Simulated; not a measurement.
# Cr2O4, LDA +U: a self-consistent calculation at fixed positions

Program: an electronic-structure code (development build), plane waves with its own PAW datasets. The cell is a known structure type with other elements put in, at an estimated volume. It was generated, and needn't be a real material.

## Input

Lengths are in Å, energies in eV and positions fractional. Keys for the starting density, mixing and convergence are left out.

```yaml
crystal:
  lattice:
    - [4.47259283, 0.0, 0.0]
    - [0.0, 4.47259283, 0.0]
    - [0.0, 0.0, 2.9400664]
  atoms:
    - { symbol: Cr, position: [0.0, 0.0, 0.0], spin: 2.0 }
    - { symbol: Cr, position: [0.5, 0.5, 0.5], spin: 2.0 }
    - { symbol: O, position: [0.304, 0.304, 0.0] }
    - { symbol: O, position: [0.696, 0.696, 0.0] }
    - { symbol: O, position: [0.804, 0.196, 0.5] }
    - { symbol: O, position: [0.196, 0.804, 0.5] }
kpoints:
  mp_grid: { grid: [4, 4, 6], shift: [0.0, 0.0, 0.0] }
magnetization:
  spin_polarized: true
scf:
  occupations: { method: fermi_dirac, width: 0.0122 }
hamiltonian:
  pseudopotentials: { kind: paw }
  xc: lda
  hubbard:
    projectors: all-electron-ortho-atomic
    sites: [{ species: Cr, l: d, u_eff: 5.32 }]
basis:
  ecutwfc: 420
```

## Result

- Free energy: -8859.8579 eV per cell, -1476.6430 eV per atom (its zero depends on the PAW datasets)
- Energy extrapolated to zero smearing: -8859.8570 eV per cell
- Valence electrons: 52
- k-points at the start of the run: 24
- Spin: collinear
- Total spin moment of the cell: about 4.0 μB

Electrons near each atom are the smooth valence density's integral over a sphere (radii in Å: Cr 1.40, O 0.95). The spheres may overlap, only waves up to 11 Å⁻¹ are summed, and the values aren't ionic charges. The spin moments are the program's own, from other spheres that don't overlap.

| Atom | Electrons | Spin moment, μB |
|---|---|---|
| Cr 1 | 14.52 | 2.16 |
| Cr 2 | 14.52 | 2.16 |
| O 3 | 5.69 | -0.31 |
| O 4 | 5.69 | -0.31 |
| O 5 | 5.69 | -0.31 |
| O 6 | 5.69 | -0.31 |

Long-wave Fourier components of the smooth valence density, as its integral over the cell times exp(-iG·r), in electrons:

| h k l | d, Å | Re | Im |
|---|---|---|---|
| 1 1 0 | 3.163 | 21.0 | 0.00 |
| 1 -1 0 | 3.163 | 21.0 | 0.00 |
| 0 1 1 | 2.457 | 10.9 | 0.00 |
| 0 1 -1 | 2.457 | 10.9 | 0.00 |
| 1 0 1 | 2.457 | 10.9 | 0.00 |
| 1 0 -1 | 2.457 | 10.9 | 0.00 |
| 0 2 0 | 2.236 | 4.01 | 0.00 |
| 2 0 0 | 2.236 | 4.01 | 0.00 |
| 1 1 1 | 2.153 | -11.7 | 0.00 |
| 1 1 -1 | 2.153 | -11.7 | 0.00 |
| 1 -1 1 | 2.153 | 11.7 | 0.00 |
| 1 -1 -1 | 2.153 | 11.7 | 0.00 |
| 1 2 0 | 2.000 | 7.13 | 0.00 |
| 1 -2 0 | 2.000 | -7.13 | 0.00 |

This state isn't known to be the ground state.
